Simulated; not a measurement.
# La2Ge4Si3Li, a composed functional: a self-consistent calculation at fixed positions

Program: an electronic-structure code (development build), plane waves with its own PAW datasets. The cell is a crystal's, with a point defect. It was generated, and needn't be a real material.

## Input

Lengths are in Å, energies in eV and positions fractional. Keys for the starting density, mixing and convergence are left out.

```yaml
crystal:
  lattice:
    - [4.204596, -0.050123, 0.008117]
    - [2.229639, -10.437686, 0.095417]
    - [-0.008556, 0.037904, -4.33999]
  atoms:
    - { symbol: La, position: [0.177604, 0.663364, 0.027941] }
    - { symbol: La, position: [0.852978, 0.321032, 0.989122] }
    - { symbol: Ge, position: [0.048282, 0.890694, 0.509623] }
    - { symbol: Ge, position: [0.959692, 0.114524, 0.517093] }
    - { symbol: Ge, position: [0.44908, 0.113261, 0.994767] }
    - { symbol: Ge, position: [0.585966, 0.883529, 0.983466] }
    - { symbol: Si, position: [0.304943, 0.419623, 0.51499] }
    - { symbol: Si, position: [0.714064, 0.568342, 0.486786] }
    - { symbol: Li, position: [0.990954, 0.001321, 0.998992] }
    - { symbol: Si, position: [0.601638, 0.857733, 0.45412] }
kpoints:
  mp_grid: { grid: [5, 2, 4], shift: [0.0, 0.0, 0.5] }
magnetization:
  spin_polarized: false
scf:
  occupations: { method: gaussian, width: 0.2436 }
  lower_state_search: "off"
hamiltonian:
  pseudopotentials: { kind: paw }
  xc: { exchange: { b88: 0.13, pbe: 0.87 }, correlation: pbe }
basis:
  ecutwfc: 420
```

## Result

- Free energy: -31803.8792 eV per cell, -3180.3879 eV per atom (its zero depends on the PAW datasets)
- Energy extrapolated to zero smearing: -31803.8231 eV per cell
- Valence electrons: 93
- k-points at the start of the run: 20
- Spin: not polarised

Electrons near each atom are the smooth valence density's integral over a sphere (radii in Å: La 1.40, Ge 1.40, Si 1.40, Li 1.40). The spheres may overlap, only waves up to 11 Å⁻¹ are summed, and the values aren't ionic charges.

| Atom | Electrons |
|---|---|
| La 1 | 8.27 |
| La 2 | 8.29 |
| Ge 3 | 13.76 |
| Ge 4 | 13.04 |
| Ge 5 | 13.05 |
| Ge 6 | 13.66 |
| Si 7 | 3.17 |
| Si 8 | 3.20 |
| Li 9 | 3.75 |
| Si 10 | 4.35 |

Long-wave Fourier components of the smooth valence density, as its integral over the cell times exp(-iG·r), in electrons:

| h k l | d, Å | Re | Im |
|---|---|---|---|
| 0 1 0 | 10.409 | 29.9 | 1.91 |
| 0 2 0 | 5.205 | 3.83 | 1.87 |
| 0 0 1 | 4.340 | 8.77 | 2.19 |
| 1 1 0 | 4.140 | 4.73 | 0.65 |
| 1 0 0 | 4.101 | 7.14 | 2.53 |
| 0 1 -1 | 4.030 | -3.08 | -3.94 |
| 0 1 1 | 3.981 | 0.36 | 1.25 |
| 1 2 0 | 3.634 | -9.21 | -0.95 |
| 1 -1 0 | 3.558 | -2.61 | 3.97 |
| 0 3 0 | 3.470 | -12.5 | 2.32 |
| 0 2 -1 | 3.362 | -4.24 | -2.64 |
| 0 2 1 | 3.305 | -6.12 | -1.15 |
| 1 1 -1 | 3.006 | -29.6 | 2.33 |
| 1 3 0 | 2.994 | 2.07 | -0.76 |

This state isn't known to be the ground state.
